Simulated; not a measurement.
# NaO2Pd, r2SCAN50: a self-consistent calculation at fixed positions

Program: an electronic-structure code (development build), plane waves with its own PAW datasets. The cell is a known structure type with other elements put in, then strained and with its atoms displaced. It was generated, and needn't be a real material.

## Input

Lengths are in Å, energies in eV and positions fractional. Keys for the starting density, mixing and convergence are left out.

```yaml
crystal:
  lattice:
    - [3.086837, -0.023961, 0.019602]
    - [-1.564169, 2.681771, -0.021906]
    - [0.046593, -1.803215, 5.160971]
  atoms:
    - { symbol: Na, position: [0.078766, 0.042143, 0.995631] }
    - { symbol: O, position: [0.248415, 0.499973, 0.698697] }
    - { symbol: O, position: [0.757623, 0.536047, 0.308173] }
    - { symbol: Pd, position: [0.466765, 0.940565, 0.496998] }
kpoints:
  mp_grid: { grid: [5, 5, 2], shift: [0, 0, 0] }
magnetization:
  spin_polarized: false
scf:
  occupations: { method: cold, width: 0.0543 }
hamiltonian:
  pseudopotentials: { kind: paw }
  xc: r2scan50
basis:
  ecutwfc: 500
```

## Result

The hybrid ran on the mesh above. Its free energy and density were then corrected to a 7×7×4 mesh, by adding the change that an r2SCAN run showed between the two meshes.

- Free energy: -9604.0284 eV per cell, -2401.0071 eV per atom (its zero depends on the PAW datasets)
- Valence electrons: 39
- k-points at the start of the run: 26
- Spin: not polarised

Electrons near each atom are the smooth valence density's integral over a sphere (radii in Å: Na 1.40, O 0.95, Pd 1.40). The spheres may overlap, only waves up to 11 Å⁻¹ are summed, and the values aren't ionic charges.

| Atom | Electrons |
|---|---|
| Na 1 | 8.53 |
| O 2 | 5.80 |
| O 3 | 5.78 |
| Pd 4 | 17.93 |

Long-wave Fourier components of the smooth valence density, as its integral over the cell times exp(-iG·r), in electrons:

| h k l | d, Å | Re | Im |
|---|---|---|---|
| 0 0 1 | 5.152 | -11.0 | 0.03 |
| 1 -1 0 | 2.643 | -3.36 | 0.30 |
| 0 1 -1 | 2.635 | -1.78 | -5.54 |
| 1 0 0 | 2.619 | -4.24 | -5.12 |
| 0 0 2 | 2.576 | 10.0 | 0.98 |
| 1 -1 1 | 2.553 | 8.24 | -3.29 |
| 0 1 0 | 2.516 | 7.30 | 2.88 |
| 1 0 -1 | 2.506 | 7.47 | -1.23 |
| 0 1 -2 | 2.206 | 19.3 | 0.59 |
| 1 0 1 | 2.195 | 19.6 | -0.93 |
| 1 -1 -1 | 2.192 | 19.9 | -2.26 |
| 1 -1 2 | 2.045 | 1.19 | 0.20 |
| 0 1 1 | 2.012 | 1.01 | -4.46 |
| 1 0 -2 | 2.007 | 0.85 | -3.99 |

This state isn't known to be the ground state.
